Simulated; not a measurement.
# F2Co6Nd6, a composed functional: a self-consistent calculation at fixed positions

Program: an electronic-structure code (development build), plane waves with its own PAW datasets. The cell is a known structure type with other elements put in, at an estimated volume. It was generated, and needn't be a real material.

## Input

Lengths are in Å, energies in eV and positions fractional. Keys for the starting density, mixing and convergence are left out.

```yaml
crystal:
  lattice:
    - [4.106499, 0.0, 0.0]
    - [2.053249, -5.065483, 0.0]
    - [0.0, 0.0, -13.036981]
  atoms:
    - { symbol: F, position: [0.0, 0.0, 0.0] }
    - { symbol: F, position: [0.0, 0.0, 0.5] }
    - { symbol: Co, position: [0.6912, 0.6176, 0.75] }
    - { symbol: Co, position: [0.3088, 0.3824, 0.25] }
    - { symbol: Nd, position: [0.0017, 0.9966, 0.75] }
    - { symbol: Nd, position: [0.9983, 0.0034, 0.25] }
    - { symbol: Co, position: [0.5714, 0.8572, 0.9114] }
    - { symbol: Co, position: [0.4286, 0.1428, 0.4114] }
    - { symbol: Co, position: [0.4286, 0.1428, 0.0886] }
    - { symbol: Co, position: [0.5714, 0.8572, 0.5886] }
    - { symbol: Nd, position: [0.289, 0.422, 0.8959] }
    - { symbol: Nd, position: [0.711, 0.578, 0.3959] }
    - { symbol: Nd, position: [0.711, 0.578, 0.1041] }
    - { symbol: Nd, position: [0.289, 0.422, 0.6041] }
kpoints:
  mp_grid: { grid: [5, 4, 2], shift: [0.5, 0.0, 0.5] }
magnetization:
  spin_polarized: false
scf:
  occupations: { method: fermi_dirac, width: 0.0702 }
  lower_state_search: "off"
hamiltonian:
  pseudopotentials: { kind: paw }
  xc:
    exchange: { pbe: { weight: 1.0, kappa: 0.962, mu: 0.2585 } }
    correlation: lda
basis:
  ecutwfc: 420
```

## Result

- Free energy: -77337.6118 eV per cell, -5524.1151 eV per atom (its zero depends on the PAW datasets)
- Energy extrapolated to zero smearing: -77336.8935 eV per cell
- Valence electrons: 200
- k-points at the start of the run: 11
- Spin: not polarised

Electrons near each atom are the smooth valence density's integral over a sphere (radii in Å: F 0.96, Co 1.39, Nd 1.40). The spheres may overlap, only waves up to 11 Å⁻¹ are summed, and the values aren't ionic charges.

| Atom | Electrons |
|---|---|
| F 1 | 6.65 |
| F 2 | 6.65 |
| Co 3 | 16.76 |
| Co 4 | 16.76 |
| Nd 5 | 11.70 |
| Nd 6 | 11.70 |
| Co 7 | 16.58 |
| Co 8 | 16.58 |
| Co 9 | 16.58 |
| Co 10 | 16.58 |
| Nd 11 | 11.68 |
| Nd 12 | 11.68 |
| Nd 13 | 11.68 |
| Nd 14 | 11.68 |

Long-wave Fourier components of the smooth valence density, as its integral over the cell times exp(-iG·r), in electrons:

| h k l | d, Å | Re | Im |
|---|---|---|---|
| 0 0 2 | 6.519 | -1.80 | 0.00 |
| 0 1 0 | 5.066 | 12.3 | 0.00 |
| 0 1 1 | 4.722 | -34.2 | 0.00 |
| 0 1 -1 | 4.722 | 34.2 | 0.00 |
| 0 1 2 | 4.000 | 23.4 | 0.00 |
| 0 1 -2 | 4.000 | 23.4 | 0.00 |
| 1 0 0 | 3.806 | -40.2 | 0.00 |
| 1 1 0 | 3.806 | -40.2 | 0.00 |
| 1 0 1 | 3.653 | -19.1 | 0.00 |
| 1 0 -1 | 3.653 | 19.1 | 0.00 |
| 1 1 1 | 3.653 | 19.1 | 0.00 |
| 1 1 -1 | 3.653 | -19.1 | 0.00 |
| 0 1 3 | 3.298 | -10.5 | 0.00 |
| 0 1 -3 | 3.298 | 10.5 | 0.00 |

This state isn't known to be the ground state.
